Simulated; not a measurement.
# K4O4Te2Fe2, a composed functional +U: a self-consistent calculation at fixed positions

Program: an electronic-structure code (development build), plane waves with its own PAW datasets. The cell is a crystal's, with a point defect. It was generated, and needn't be a real material.

## Input

Lengths are in Å, energies in eV and positions fractional. Keys for the starting density, mixing and convergence are left out.

```yaml
crystal:
  lattice:
    - [3.452786, 5.467188, 0.03999]
    - [3.389797, -5.42805, 0.022154]
    - [0.146431, -0.009767, -6.810738]
  atoms:
    - { symbol: K, position: [0.765621, 0.196609, 0.998816] }
    - { symbol: K, position: [0.203916, 0.784167, 0.98832] }
    - { symbol: O, position: [0.566794, 0.84887, 0.735656] }
    - { symbol: O, position: [0.199866, 0.431063, 0.206459] }
    - { symbol: O, position: [0.865376, 0.580733, 0.785925] }
    - { symbol: Te, position: [0.37658, 0.318867, 0.805444] }
    - { symbol: Te, position: [0.659652, 0.714543, 0.223284] }
    - { symbol: Fe, position: [0.184318, 0.199799, 0.289888] }
    - { symbol: Fe, position: [0.832358, 0.83069, 0.718015] }
    - { symbol: O, position: [0.013021, 0.984234, 0.456719] }
    - { symbol: K, position: [0.232715, 0.754689, 0.510947] }
    - { symbol: K, position: [0.720509, 0.234177, 0.472893] }
kpoints:
  mp_grid: { grid: [3, 3, 3], shift: [0.5, 0.0, 0.5] }
magnetization:
  spin_polarized: false
scf:
  occupations: { method: cold, width: 0.0251 }
  lower_state_search: "off"
hamiltonian:
  pseudopotentials: { kind: paw }
  xc: { exchange: b88, correlation: lda }
  hubbard:
    projectors: all-electron-ortho-atomic
    sites: [{ species: Fe, l: d, u_eff: 4.74 }]
basis:
  ecutwfc: 420
```

## Result

- Free energy: -31699.6811 eV per cell, -2641.6401 eV per atom (its zero depends on the PAW datasets)
- Energy extrapolated to zero smearing: -31699.6806 eV per cell
- Valence electrons: 124
- k-points at the start of the run: 14
- Spin: not polarised

Electrons near each atom are the smooth valence density's integral over a sphere (radii in Å: K 1.40, O 0.95, Te 1.40, Fe 1.40). The spheres may overlap, only waves up to 11 Å⁻¹ are summed, and the values aren't ionic charges.

| Atom | Electrons |
|---|---|
| K 1 | 7.92 |
| K 2 | 7.94 |
| O 3 | 5.65 |
| O 4 | 5.83 |
| O 5 | 5.65 |
| Te 6 | 14.02 |
| Te 7 | 14.02 |
| Fe 8 | 17.24 |
| Fe 9 | 16.32 |
| O 10 | 5.66 |
| K 11 | 7.94 |
| K 12 | 7.87 |

Eigenvalues of the Hubbard occupation matrices (for one spin):

- Fe 8 3d: 0.29 0.29 0.76 0.97 0.99
- Fe 9 3d: 0.17 0.28 0.83 0.98 0.98

Long-wave Fourier components of the smooth valence density, as its integral over the cell times exp(-iG·r), in electrons:

| h k l | d, Å | Re | Im |
|---|---|---|---|
| 0 0 1 | 6.812 | -2.40 | 3.87 |
| 1 0 0 | 5.824 | 3.89 | 2.18 |
| 0 1 0 | 5.764 | 6.45 | 5.70 |
| 1 -1 0 | 5.447 | 29.9 | 3.54 |
| 1 0 1 | 4.447 | -21.1 | -4.81 |
| 0 1 1 | 4.427 | -21.9 | 0.14 |
| 1 0 -1 | 4.407 | 7.11 | 4.29 |
| 0 1 -1 | 4.374 | 3.12 | -3.85 |
| 1 -1 -1 | 4.261 | -18.2 | 5.10 |
| 1 -1 1 | 4.248 | 10.2 | -3.91 |
| 1 1 0 | 3.421 | -11.7 | 7.96 |
| 0 0 2 | 3.406 | -26.6 | 7.60 |
| 2 -1 0 | 3.223 | -0.72 | -7.67 |
| 1 -2 0 | 3.192 | 4.51 | 4.39 |

This state isn't known to be the ground state.
